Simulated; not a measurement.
# Pt6Eu2As2, PBE: a self-consistent calculation at fixed positions

Program: an electronic-structure code (development build), plane waves with its own PAW datasets. The cell is a known structure type with other elements put in, then strained and with its atoms displaced. It was generated, and needn't be a real material.

## Input

Lengths are in Å, energies in eV and positions fractional. Keys for the starting density, mixing and convergence are left out.

```yaml
crystal:
  lattice:
    - [5.818032, 0.038019, -0.072206]
    - [0.038019, 5.809875, 0.071807]
    - [-0.068138, 0.067761, 5.399171]
  atoms:
    - { symbol: Pt, position: [0.987199, 0.510569, 0.170821] }
    - { symbol: Pt, position: [0.484336, 0.997986, 0.868339] }
    - { symbol: Pt, position: [0.253, 0.256478, 0.491379] }
    - { symbol: Pt, position: [0.257056, 0.739537, 0.482482] }
    - { symbol: Pt, position: [0.732197, 0.73887, 0.529997] }
    - { symbol: Pt, position: [0.767136, 0.24974, 0.486694] }
    - { symbol: Eu, position: [0.024759, 0.03573, 0.016262] }
    - { symbol: Eu, position: [0.499407, 0.496456, 0.014265] }
    - { symbol: As, position: [0.980116, 0.509405, 0.738167] }
    - { symbol: As, position: [0.522714, 0.019661, 0.276051] }
kpoints:
  mp_grid: { grid: [3, 3, 4], shift: [0.5, 0.0, 0.0] }
magnetization:
  spin_polarized: false
scf:
  occupations: { method: fermi_dirac }
  lower_state_search: "off"
hamiltonian:
  pseudopotentials: { kind: paw }
  xc: pbe
basis:
  ecutwfc: 420
```

## Result

- Free energy: -102376.7384 eV per cell, -10237.6738 eV per atom (its zero depends on the PAW datasets)
- Energy extrapolated to zero smearing: -102375.8512 eV per cell
- Valence electrons: 172
- k-points at the start of the run: 19
- Spin: not polarised

Electrons near each atom are the smooth valence density's integral over a sphere (radii in Å: Pt 1.40, Eu 1.40, As 1.40). The spheres may overlap, only waves up to 11 Å⁻¹ are summed, and the values aren't ionic charges.

| Atom | Electrons |
|---|---|
| Pt 1 | 17.28 |
| Pt 2 | 17.25 |
| Pt 3 | 17.10 |
| Pt 4 | 17.06 |
| Pt 5 | 17.26 |
| Pt 6 | 17.26 |
| Eu 7 | 14.78 |
| Eu 8 | 14.77 |
| As 9 | 14.93 |
| As 10 | 15.10 |

Long-wave Fourier components of the smooth valence density, as its integral over the cell times exp(-iG·r), in electrons:

| h k l | d, Å | Re | Im |
|---|---|---|---|
| 1 0 0 | 5.816 | -1.17 | 0.82 |
| 0 1 0 | 5.808 | -3.12 | -3.15 |
| 0 0 1 | 5.397 | -18.5 | -5.62 |
| 1 1 0 | 4.138 | -26.8 | -6.40 |
| 1 -1 0 | 4.082 | -26.0 | -0.68 |
| 1 0 -1 | 4.007 | 0.77 | -3.28 |
| 0 1 1 | 4.004 | -1.00 | -3.53 |
| 1 0 1 | 3.907 | -2.57 | -1.27 |
| 0 1 -1 | 3.905 | 8.23 | -0.17 |
| 1 -1 -1 | 3.313 | 7.85 | -7.75 |
| 1 1 -1 | 3.284 | 4.09 | 1.86 |
| 1 1 1 | 3.284 | 12.6 | -7.07 |
| 1 -1 1 | 3.202 | 10.8 | -0.63 |
| 2 0 0 | 2.908 | 16.2 | 1.88 |

This state isn't known to be the ground state.
